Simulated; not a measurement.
# TbBi2ClO4, PBE +U: a self-consistent calculation at fixed positions

Program: an electronic-structure code (development build), plane waves with its own PAW datasets. The cell is strained, with displaced atoms. It was generated, and needn't be a real material.

## Input

Lengths are in Å, energies in eV and positions fractional. Keys for the starting density, mixing and convergence are left out.

```yaml
crystal:
  lattice:
    - [3.864121, -0.000714, 0.043524]
    - [-0.000714, 3.913214, -0.061416]
    - [0.100425, -0.141709, 9.268673]
  atoms:
    - { symbol: Tb, position: [0.046232, 0.001035, 0.000283], spin: 6.0 }
    - { symbol: Bi, position: [0.551221, 0.482229, 0.71723] }
    - { symbol: Bi, position: [0.548316, 0.540375, 0.269897] }
    - { symbol: Cl, position: [0.989586, 0.063841, 0.501001] }
    - { symbol: O, position: [0.465429, 0.006243, 0.833048] }
    - { symbol: O, position: [0.942543, 0.449494, 0.853424] }
    - { symbol: O, position: [0.485663, 0.970688, 0.158627] }
    - { symbol: O, position: [0.967718, 0.488766, 0.157158] }
kpoints:
  mp_grid: { grid: [5, 5, 2], shift: [0.0, 0.5, 0.5] }
magnetization:
  spin_polarized: true
scf:
  occupations: { method: fermi_dirac }
hamiltonian:
  pseudopotentials: { kind: paw }
  xc: pbe
  hubbard:
    projectors: all-electron-ortho-atomic
    sites: [{ species: Tb, l: f, u_eff: 4.38 }]
total_charge: -2
basis:
  ecutwfc: 420
```

## Result

- Free energy: -38066.4153 eV per cell, -4758.3019 eV per atom (its zero depends on the PAW datasets)
- Energy extrapolated to zero smearing: -38066.3495 eV per cell
- Valence electrons: 82
- k-points at the start of the run: 25
- Spin: collinear
- Total spin moment of the cell: about 6.0 μB

Electrons near each atom are the smooth valence density's integral over a sphere (radii in Å: Tb 1.40, Bi 1.40, Cl 1.28, O 0.95). The spheres may overlap, only waves up to 11 Å⁻¹ are summed, and the values aren't ionic charges. The spin moments are the program's own, from other spheres that don't overlap.

| Atom | Electrons | Spin moment, μB |
|---|---|---|
| Tb 1 | 16.96 | 5.73 |
| Bi 2 | 13.09 | 0.00 |
| Bi 3 | 13.33 | 0.00 |
| Cl 4 | 6.28 | 0.00 |
| O 5 | 5.74 | 0.00 |
| O 6 | 5.78 | -0.01 |
| O 7 | 5.79 | -0.01 |
| O 8 | 5.83 | -0.01 |

Eigenvalues of the Hubbard occupation matrices (spin up; spin down):

- Tb 1 4f: 1.00 1.00 1.00 1.00 1.00 1.00 1.00; 0.01 0.01 0.01 0.01 0.02 0.14 1.00

Long-wave Fourier components of the smooth valence density, as its integral over the cell times exp(-iG·r), in electrons:

| h k l | d, Å | Re | Im |
|---|---|---|---|
| 0 0 1 | 9.264 | 19.5 | -0.23 |
| 0 0 2 | 4.632 | -9.01 | -1.79 |
| 0 1 0 | 3.912 | -1.33 | -1.77 |
| 1 0 0 | 3.863 | -1.27 | 3.64 |
| 0 1 -1 | 3.644 | 6.56 | 0.32 |
| 1 0 1 | 3.594 | 11.4 | -4.33 |
| 0 1 1 | 3.564 | 16.8 | 1.23 |
| 1 0 -1 | 3.538 | 11.6 | -3.94 |
| 0 0 3 | 3.088 | -2.15 | 1.09 |
| 0 1 -2 | 3.035 | 27.4 | -3.33 |
| 1 0 2 | 3.000 | 30.1 | -6.26 |
| 0 1 2 | 2.944 | 28.8 | -1.18 |
| 1 0 -2 | 2.935 | 29.1 | -8.67 |
| 1 1 0 | 2.749 | 10.6 | -15.2 |

This state isn't known to be the ground state. An open f shell has many self-consistent states, and a run often ends in a higher one.
